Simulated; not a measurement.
# TmIn2Os2, r2SCAN: a self-consistent calculation at fixed positions

Program: an electronic-structure code (development build), plane waves with its own PAW datasets. The cell is a known structure type with other elements put in, then strained and with its atoms displaced. It was generated, and needn't be a real material.

## Input

Lengths are in Å, energies in eV and positions fractional. Keys for the starting density, mixing and convergence are left out.

```yaml
crystal:
  lattice:
    - [0.038517, 4.491878, -0.199225]
    - [4.489138, 0.038517, 0.047719]
    - [2.208164, 2.497589, -5.23248]
  atoms:
    - { symbol: Tm, position: [0.99199, 0.990338, 0.005378], spin: 2.0 }
    - { symbol: In, position: [0.370676, 0.386978, 0.250243] }
    - { symbol: In, position: [0.619314, 0.621405, 0.751141] }
    - { symbol: Os, position: [0.747059, 0.258957, 0.506028], spin: -2.0 }
    - { symbol: Os, position: [0.24924, 0.748935, 0.502455], spin: 2.0 }
kpoints:
  mp_grid: { grid: [5, 4, 4], shift: [0.0, 0.5, 0.0] }
magnetization:
  spin_polarized: true
scf:
  occupations: { method: fermi_dirac }
hamiltonian:
  pseudopotentials: { kind: paw }
  xc: r2scan
basis:
  ecutwfc: 500
```

## Result

- Free energy: -46939.3328 eV per cell, -9387.8666 eV per atom (its zero depends on the PAW datasets)
- Energy extrapolated to zero smearing: -46939.2394 eV per cell
- Valence electrons: 81
- k-points at the start of the run: 40
- Spin: collinear
- Total spin moment of the cell: about 2.5 μB

Electrons near each atom are the smooth valence density's integral over a sphere (radii in Å: Tm 1.40, In 1.40, Os 1.40). The spheres may overlap, only waves up to 11 Å⁻¹ are summed, and the values aren't ionic charges. The spin moments are the program's own, from other spheres that don't overlap.

| Atom | Electrons | Spin moment, μB |
|---|---|---|
| Tm 1 | 20.61 | 1.58 |
| In 2 | 12.01 | 0.00 |
| In 3 | 12.04 | 0.00 |
| Os 4 | 14.85 | 0.42 |
| Os 5 | 14.84 | 0.42 |

Long-wave Fourier components of the smooth valence density, as its integral over the cell times exp(-iG·r), in electrons:

| h k l | d, Å | Re | Im |
|---|---|---|---|
| 0 0 1 | 5.140 | -6.65 | 0.04 |
| 1 0 1 | 4.247 | 4.67 | -0.06 |
| 0 1 0 | 4.147 | 3.34 | 1.51 |
| 0 1 1 | 4.079 | 6.40 | 0.84 |
| 1 0 0 | 3.977 | 4.53 | 0.49 |
| 1 1 1 | 3.200 | 12.8 | 2.06 |
| 1 -1 0 | 3.141 | 12.7 | 0.05 |
| 1 0 2 | 2.847 | 25.6 | -0.04 |
| 1 -1 1 | 2.779 | 32.4 | -0.46 |
| 1 1 2 | 2.777 | 31.0 | -0.46 |
| 0 1 -1 | 2.754 | 24.4 | 1.20 |
| 0 1 2 | 2.694 | 23.8 | -0.38 |
| 1 1 0 | 2.660 | 31.0 | 1.40 |
| 1 0 -1 | 2.611 | 23.8 | 1.55 |

This state isn't known to be the ground state. An open f shell has many self-consistent states, and a run often ends in a higher one.
